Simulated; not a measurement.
# Bi2O4HoBr, PBE: a self-consistent calculation at fixed positions

Program: an electronic-structure code (development build), plane waves with its own PAW datasets. The cell is strained, with displaced atoms. It was generated, and needn't be a real material.

## Input

Lengths are in Å, energies in eV and positions fractional. Keys for the starting density, mixing and convergence are left out.

```yaml
crystal:
  lattice:
    - [3.832006, 0.01785, -0.011433]
    - [0.01785, 3.888532, 0.002645]
    - [-0.027041, 0.006256, 9.128986]
  atoms:
    - { symbol: Bi, position: [0.497649, 0.486411, 0.737972] }
    - { symbol: Bi, position: [0.492098, 0.498306, 0.26453] }
    - { symbol: O, position: [0.479762, 0.991034, 0.848164] }
    - { symbol: O, position: [0.976425, 0.482653, 0.837667] }
    - { symbol: O, position: [0.513041, 0.025349, 0.146573] }
    - { symbol: O, position: [0.012381, 0.504631, 0.148299] }
    - { symbol: Ho, position: [0.983822, 0.002635, 0.009246] }
    - { symbol: Br, position: [0.006525, 0.973324, 0.503255] }
kpoints:
  mp_grid: { grid: [5, 5, 2], shift: [0.0, 0.0, 0.5] }
magnetization:
  spin_polarized: false
scf:
  occupations: { method: fermi_dirac }
  lower_state_search: "off"
hamiltonian:
  pseudopotentials: { kind: paw }
  xc: pbe
basis:
  ecutwfc: 420
```

## Result

- Free energy: -41166.9780 eV per cell, -5145.8723 eV per atom (its zero depends on the PAW datasets)
- Energy extrapolated to zero smearing: -41166.6414 eV per cell
- Valence electrons: 82
- k-points at the start of the run: 25
- Spin: not polarised

Electrons near each atom are the smooth valence density's integral over a sphere (radii in Å: Bi 1.40, O 0.95, Ho 1.40, Br 1.40). The spheres may overlap, only waves up to 11 Å⁻¹ are summed, and the values aren't ionic charges.

| Atom | Electrons |
|---|---|
| Bi 1 | 12.92 |
| Bi 2 | 12.81 |
| O 3 | 5.70 |
| O 4 | 5.74 |
| O 5 | 5.74 |
| O 6 | 5.74 |
| Ho 7 | 19.01 |
| Br 8 | 6.07 |

Long-wave Fourier components of the smooth valence density, as its integral over the cell times exp(-iG·r), in electrons:

| h k l | d, Å | Re | Im |
|---|---|---|---|
| 0 0 1 | 9.129 | 24.4 | -0.54 |
| 0 0 2 | 4.564 | -7.05 | -2.26 |
| 0 1 0 | 3.888 | 0.33 | -1.42 |
| 1 0 0 | 3.832 | 0.33 | 0.92 |
| 0 1 1 | 3.579 | 13.7 | -2.22 |
| 0 1 -1 | 3.576 | 12.9 | -0.46 |
| 1 0 -1 | 3.541 | 12.8 | 2.45 |
| 1 0 1 | 3.526 | 12.2 | 1.07 |
| 0 0 3 | 3.043 | -2.93 | -3.91 |
| 0 1 2 | 2.962 | 31.5 | -0.36 |
| 0 1 -2 | 2.958 | 32.5 | 2.85 |
| 1 0 -2 | 2.943 | 30.4 | 3.68 |
| 1 0 2 | 2.926 | 30.5 | -0.46 |
| 1 1 0 | 2.742 | 12.5 | 2.12 |

This state isn't known to be the ground state.
